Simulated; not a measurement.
# Si2Sb4Ti6, r2SCAN: a self-consistent calculation at fixed positions

Program: an electronic-structure code (development build), plane waves with its own PAW datasets. The cell is a known structure type with other elements put in, at an estimated volume. It was generated, and needn't be a real material.

## Input

Lengths are in Å, energies in eV and positions fractional. Keys for the starting density, mixing and convergence are left out.

```yaml
crystal:
  lattice:
    - [1.764881, 3.056859, 0.0]
    - [-1.764881, 3.056859, 0.0]
    - [0.0, 0.0, 20.30644]
  atoms:
    - { symbol: Si, position: [0.0, 0.0, 0.25] }
    - { symbol: Si, position: [0.0, 0.0, 0.75] }
    - { symbol: Sb, position: [0.3333, 0.3334, 0.57244] }
    - { symbol: Sb, position: [0.6666, 0.6667, 0.07244] }
    - { symbol: Sb, position: [0.3333, 0.3334, 0.92756] }
    - { symbol: Sb, position: [0.6667, 0.6667, 0.42756] }
    - { symbol: Ti, position: [0.3333, 0.3334, 0.1348] }
    - { symbol: Ti, position: [0.6666, 0.6667, 0.6348] }
    - { symbol: Ti, position: [0.3333, 0.3334, 0.3652] }
    - { symbol: Ti, position: [0.6667, 0.6667, 0.8652] }
    - { symbol: Ti, position: [0.0, 0.0, 0.0] }
    - { symbol: Ti, position: [0.0, 0.0, 0.5] }
kpoints:
  mp_grid: { grid: [6, 6, 1], shift: [0.0, 0.0, 0.0] }
magnetization:
  spin_polarized: false
scf:
  occupations: { method: fermi_dirac }
  lower_state_search: "off"
hamiltonian:
  pseudopotentials: { kind: paw }
  xc: r2scan
basis:
  ecutwfc: 500
```

## Result

- Free energy: -42293.0061 eV per cell, -3524.4172 eV per atom (its zero depends on the PAW datasets)
- Energy extrapolated to zero smearing: -42292.8545 eV per cell
- Valence electrons: 140
- k-points at the start of the run: 13
- Spin: not polarised

Electrons near each atom are the smooth valence density's integral over a sphere (radii in Å: Si 1.40, Sb 1.40, Ti 1.40). The spheres may overlap, only waves up to 11 Å⁻¹ are summed, and the values aren't ionic charges.

| Atom | Electrons |
|---|---|
| Si 1 | 2.79 |
| Si 2 | 2.79 |
| Sb 3 | 14.02 |
| Sb 4 | 14.02 |
| Sb 5 | 14.02 |
| Sb 6 | 14.02 |
| Ti 7 | 11.25 |
| Ti 8 | 11.25 |
| Ti 9 | 11.25 |
| Ti 10 | 11.25 |
| Ti 11 | 11.62 |
| Ti 12 | 11.62 |

Long-wave Fourier components of the smooth valence density, as its integral over the cell times exp(-iG·r), in electrons:

| h k l | d, Å | Re | Im |
|---|---|---|---|
| 0 0 2 | 10.153 | 44.8 | 0.00 |
| 0 0 4 | 5.077 | -25.4 | 0.00 |
| 0 0 6 | 3.384 | -11.3 | 0.00 |
| 0 1 0 | 3.057 | -15.9 | 0.01 |
| 1 0 0 | 3.057 | -15.9 | -0.01 |
| 1 1 0 | 3.057 | -15.9 | 0.01 |
| 0 1 1 | 3.023 | -5.28 | 0.00 |
| 0 1 -1 | 3.023 | 5.28 | 0.00 |
| 1 0 1 | 3.023 | -5.29 | 0.00 |
| 1 0 -1 | 3.023 | 5.28 | 0.00 |
| 1 1 1 | 3.023 | 5.29 | 0.00 |
| 1 1 -1 | 3.023 | -5.28 | 0.00 |
| 0 1 2 | 2.927 | 3.56 | 0.00 |
| 0 1 -2 | 2.927 | 3.56 | 0.00 |

This state isn't known to be the ground state.
